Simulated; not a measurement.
# Co2Se2, PBEsol +U: a self-consistent calculation at fixed positions

Program: an electronic-structure code (development build), plane waves with its own PAW datasets. The cell is a known structure type with other elements put in, at an estimated volume. It was generated, and needn't be a real material.

## Input

Lengths are in Å, energies in eV and positions fractional. Keys for the starting density, mixing and convergence are left out.

```yaml
crystal:
  lattice:
    - [2.93543182, 2.93543182, 0.0]
    - [-2.93543182, 2.93543182, 0.0]
    - [0.0, 0.0, 5.87086364]
  atoms:
    - { symbol: Co, position: [0.0, 0.0, 0.0], spin: 3.0 }
    - { symbol: Co, position: [0.5, 0.5, 0.5], spin: -3.0 }
    - { symbol: Se, position: [0.5, 0.0, 0.25] }
    - { symbol: Se, position: [0.0, 0.5, 0.75] }
kpoints:
  mp_grid: { grid: [4, 4, 3], shift: [0.5, 0.5, 0.5] }
magnetization:
  spin_polarized: true
scf:
  occupations: { method: fermi_dirac }
hamiltonian:
  pseudopotentials: { kind: paw }
  xc: pbesol
  hubbard:
    projectors: all-electron-ortho-atomic
    sites: [{ species: Co, l: d, u_eff: 1.51 }]
basis:
  ecutwfc: 420
```

## Result

- Free energy: -21032.0027 eV per cell, -5258.0007 eV per atom (its zero depends on the PAW datasets)
- Energy extrapolated to zero smearing: -21031.9999 eV per cell
- Valence electrons: 66
- k-points at the start of the run: 6
- Spin: collinear
- Total spin moment of the cell: about 0.0 μB

Electrons near each atom are the smooth valence density's integral over a sphere (radii in Å: Co 1.39, Se 1.40). The spheres may overlap, only waves up to 11 Å⁻¹ are summed, and the values aren't ionic charges. The spin moments are the program's own, from other spheres that don't overlap.

| Atom | Electrons | Spin moment, μB |
|---|---|---|
| Co 1 | 16.14 | 2.35 |
| Co 2 | 16.14 | -2.35 |
| Se 3 | 15.09 | 0.00 |
| Se 4 | 15.09 | 0.00 |

Long-wave Fourier components of the smooth valence density, as the integral over the cell of the density times exp(-iG·r), in electrons:

| h k l | d, Å | Re | Im |
|---|---|---|---|
| 0 1 1 | 3.389 | 26.3 | -23.4 |
| 0 1 -1 | 3.389 | 26.3 | 23.4 |
| 1 0 1 | 3.389 | 26.3 | 23.4 |
| 1 0 -1 | 3.389 | 26.3 | -23.4 |
| 0 0 2 | 2.935 | 3.28 | 0.00 |
| 1 1 0 | 2.935 | 3.28 | 0.00 |
| 1 -1 0 | 2.935 | 3.28 | 0.00 |
| 0 2 0 | 2.076 | 35.8 | 0.00 |
| 1 1 2 | 2.076 | 35.8 | 0.00 |
| 1 1 -2 | 2.076 | 35.8 | 0.00 |
| 1 -1 2 | 2.076 | 35.8 | 0.00 |
| 1 -1 -2 | 2.076 | 35.8 | 0.00 |
| 2 0 0 | 2.076 | 35.8 | 0.00 |
| 0 1 3 | 1.770 | 17.1 | 13.6 |

This state isn't known to be the ground state.
